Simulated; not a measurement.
# CuO2Ca2Cl2, r2SCAN +U: a self-consistent calculation at fixed positions

Program: an electronic-structure code (development build), plane waves with its own PAW datasets. The cell is strained, with displaced atoms. It was generated, and needn't be a real material.

## Input

Lengths are in Å, energies in eV and positions fractional. Keys for the starting density, mixing and convergence are left out.

```yaml
crystal:
  lattice:
    - [-0.023309, 3.904039, 0.041946]
    - [3.975532, -0.023309, 0.007445]
    - [1.961692, 1.859126, -7.627152]
  atoms:
    - { symbol: Cu, position: [0.03519, 0.01588, 0.981322], spin: 1.0 }
    - { symbol: O, position: [0.511602, 0.999657, 0.006619] }
    - { symbol: O, position: [0.001051, 0.503858, 0.994274] }
    - { symbol: Ca, position: [0.439923, 0.432032, 0.178142] }
    - { symbol: Ca, position: [0.593978, 0.601462, 0.823689] }
    - { symbol: Cl, position: [0.147943, 0.194734, 0.636869] }
    - { symbol: Cl, position: [0.847604, 0.850647, 0.37694] }
kpoints:
  mp_grid: { grid: [5, 5, 3], shift: [0.5, 0.0, 0.0] }
magnetization:
  spin_polarized: true
scf:
  occupations: { method: fermi_dirac, width: 0.0111 }
hamiltonian:
  pseudopotentials: { kind: paw }
  xc: r2scan
  hubbard:
    projectors: all-electron-ortho-atomic
    sites: [{ species: Cu, l: d, u_eff: 3.23 }]
basis:
  ecutwfc: 500
```

## Result

- Free energy: -13588.3691 eV per cell, -1941.1956 eV per atom (its zero depends on the PAW datasets)
- Energy extrapolated to zero smearing: -13588.3691 eV per cell
- Valence electrons: 65
- k-points at the start of the run: 38
- Spin: collinear
- Total spin moment of the cell: about 0.8 μB

Electrons near each atom are the smooth valence density's integral over a sphere (radii in Å: Cu 1.40, O 0.95, Ca 1.40, Cl 1.28). The spheres may overlap, only waves up to 11 Å⁻¹ are summed, and the values aren't ionic charges. The spin moments are the program's own, from other spheres that don't overlap.

| Atom | Electrons | Spin moment, μB |
|---|---|---|
| Cu 1 | 18.99 | 0.60 |
| O 2 | 5.76 | 0.10 |
| O 3 | 5.76 | 0.11 |
| Ca 4 | 8.51 | 0.00 |
| Ca 5 | 8.51 | 0.00 |
| Cl 6 | 6.23 | 0.00 |
| Cl 7 | 6.21 | 0.01 |

Eigenvalues of the Hubbard occupation matrices (spin up; spin down):

- Cu 1 3d: 0.97 0.99 1.00 1.00 1.00; 0.42 0.98 1.00 1.00 1.00

Long-wave Fourier components of the smooth valence density, as the integral over the cell of the density times exp(-iG·r), in electrons:

| h k l | d, Å | Re | Im |
|---|---|---|---|
| 0 0 1 | 7.651 | 28.6 | 2.40 |
| 0 1 0 | 3.851 | 8.71 | -0.84 |
| 0 1 1 | 3.844 | 7.71 | 0.66 |
| 0 0 2 | 3.825 | 17.0 | 3.79 |
| 1 0 0 | 3.802 | 9.20 | -1.77 |
| 1 0 1 | 3.763 | 6.84 | 0.24 |
| 0 1 -1 | 3.141 | 7.86 | -2.02 |
| 1 0 -1 | 3.132 | 6.62 | -5.42 |
| 0 1 2 | 3.129 | 9.17 | 2.81 |
| 1 0 2 | 3.068 | 10.3 | 1.47 |
| 1 -1 0 | 2.802 | 21.9 | -0.49 |
| 1 1 1 | 2.769 | 21.0 | -5.63 |
| 1 -1 -1 | 2.642 | 6.60 | -3.65 |
| 1 -1 1 | 2.620 | 5.01 | -0.30 |

This state isn't known to be the ground state.
